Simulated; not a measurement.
# HNi3, HSE06: a self-consistent calculation at fixed positions

Program: an electronic-structure code (development build), plane waves with its own PAW datasets. The cell is a known structure type with other elements put in, at an estimated volume. It was generated, and needn't be a real material.

## Input

Lengths are in Å, energies in eV and positions fractional. Keys for the starting density, mixing and convergence are left out.

```yaml
crystal:
  lattice:
    - [3.175043, 0.0, 0.0]
    - [0.0, 3.175043, 0.0]
    - [0.0, 0.0, 3.175043]
  atoms:
    - { symbol: H, position: [0.0, 0.0, 0.0] }
    - { symbol: Ni, position: [0.0, 0.5, 0.5] }
    - { symbol: Ni, position: [0.5, 0.0, 0.5] }
    - { symbol: Ni, position: [0.5, 0.5, 0.0] }
kpoints:
  mp_grid: { grid: [4, 4, 4], shift: [0, 0, 0] }
magnetization:
  spin_polarized: false
scf:
  occupations: { method: gaussian, width: 0.0417 }
hamiltonian:
  pseudopotentials: { kind: paw }
  xc: hse06
basis:
  ecutwfc: 420
```

## Result

The hybrid ran on the mesh above. Its free energy and density were then corrected to a 6×6×6 mesh, by adding the change that a PBE run showed between the two meshes.

- Free energy: -17525.5026 eV per cell, -4381.3756 eV per atom (its zero depends on the PAW datasets)
- Valence electrons: 55
- k-points at the start of the run: 10
- Spin: not polarised

Electrons near each atom are the smooth valence density's integral over a sphere (radii in Å: H 0.66, Ni 1.38). The spheres may overlap, only waves up to 11 Å⁻¹ are summed, and the values aren't ionic charges.

| Atom | Electrons |
|---|---|
| H 1 | 0.50 |
| Ni 2 | 18.54 |
| Ni 3 | 18.54 |
| Ni 4 | 18.54 |

Long-wave Fourier components of the smooth valence density, as its integral over the cell times exp(-iG·r), in electrons:

| h k l | d, Å | Re | Im |
|---|---|---|---|
| 0 0 1 | 3.175 | -13.4 | 0.00 |
| 0 1 0 | 3.175 | -13.4 | 0.00 |
| 1 0 0 | 3.175 | -13.4 | 0.00 |
| 0 1 1 | 2.245 | -11.1 | 0.00 |
| 0 1 -1 | 2.245 | -11.1 | 0.00 |
| 1 0 1 | 2.245 | -11.1 | 0.00 |
| 1 0 -1 | 2.245 | -11.1 | 0.00 |
| 1 1 0 | 2.245 | -11.1 | 0.00 |
| 1 -1 0 | 2.245 | -11.1 | 0.00 |
| 1 1 1 | 1.833 | 29.4 | 0.00 |
| 1 1 -1 | 1.833 | 29.4 | 0.00 |
| 1 -1 1 | 1.833 | 29.4 | 0.00 |
| 1 -1 -1 | 1.833 | 29.4 | 0.00 |
| 0 0 2 | 1.587 | 25.3 | 0.00 |

This state isn't known to be the ground state.
